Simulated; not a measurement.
# Ba2LaNbP6, a composed functional: a self-consistent calculation at fixed positions

Program: an electronic-structure code (development build), plane waves with its own PAW datasets. The cell is a known structure type with other elements put in, at an estimated volume. It was generated, and needn't be a real material.

## Input

Lengths are in Å, energies in eV and positions fractional. Keys for the starting density, mixing and convergence are left out.

```yaml
crystal:
  lattice:
    - [1.907918, 3.310089, 5.372388]
    - [1.907918, -3.310089, 5.372388]
    - [3.81601, 0.0, -5.372388]
  atoms:
    - { symbol: Ba, position: [0.2524, 0.2524, 0.7546] }
    - { symbol: Ba, position: [0.7476, 0.7476, 0.2454] }
    - { symbol: La, position: [0.0, 0.0, 0.0] }
    - { symbol: Nb, position: [0.5, 0.5, 0.5] }
    - { symbol: P, position: [0.281, 0.281, 0.356] }
    - { symbol: P, position: [0.719, 0.719, 0.644] }
    - { symbol: P, position: [0.274, 0.758, 0.7323] }
    - { symbol: P, position: [0.242, 0.726, 0.2677] }
    - { symbol: P, position: [0.726, 0.242, 0.2677] }
    - { symbol: P, position: [0.758, 0.274, 0.7323] }
kpoints:
  mp_grid: { grid: [4, 4, 4], shift: [0.0, 0.0, 0.0] }
magnetization:
  spin_polarized: false
scf:
  occupations: { method: fermi_dirac }
  lower_state_search: "off"
hamiltonian:
  pseudopotentials: { kind: paw }
  xc:
    exchange: { pbe: { weight: 1.0, kappa: 1.145, mu: 0.2733 } }
    correlation: pbesol
basis:
  ecutwfc: 420
```

## Result

- Free energy: -27580.0275 eV per cell, -2758.0028 eV per atom (its zero depends on the PAW datasets)
- Energy extrapolated to zero smearing: -27579.9038 eV per cell
- Valence electrons: 74
- k-points at the start of the run: 24
- Spin: not polarised

Electrons near each atom are the smooth valence density's integral over a sphere (radii in Å: Ba 1.40, La 1.40, Nb 1.40, P 1.39). The spheres may overlap, only waves up to 11 Å⁻¹ are summed, and the values aren't ionic charges.

| Atom | Electrons |
|---|---|
| Ba 1 | 7.48 |
| Ba 2 | 7.48 |
| La 3 | 8.82 |
| Nb 4 | 13.24 |
| P 5 | 4.99 |
| P 6 | 4.99 |
| P 7 | 4.93 |
| P 8 | 4.93 |
| P 9 | 4.93 |
| P 10 | 4.93 |

Long-wave Fourier components of the smooth valence density, as its integral over the cell times exp(-iG·r), in electrons:

| h k l | d, Å | Re | Im |
|---|---|---|---|
| 0 1 0 | 5.400 | -4.92 | 0.00 |
| 1 0 0 | 5.400 | -4.92 | 0.00 |
| 0 0 1 | 5.394 | -8.40 | 0.00 |
| 1 1 -1 | 5.372 | -5.06 | 0.00 |
| 0 1 -1 | 4.670 | 10.7 | 0.00 |
| 1 0 -1 | 4.670 | 10.7 | 0.00 |
| 1 1 0 | 4.667 | 11.5 | 0.00 |
| 1 -1 0 | 3.310 | 16.3 | 0.00 |
| 0 1 1 | 3.306 | 17.6 | 0.00 |
| 1 0 1 | 3.306 | 17.6 | 0.00 |
| 1 2 -1 | 3.296 | 16.3 | 0.00 |
| 2 1 -1 | 3.296 | 16.3 | 0.00 |
| 1 1 -2 | 3.295 | 14.8 | 0.00 |
| 1 -1 1 | 2.821 | -3.98 | 0.00 |

This state isn't known to be the ground state.
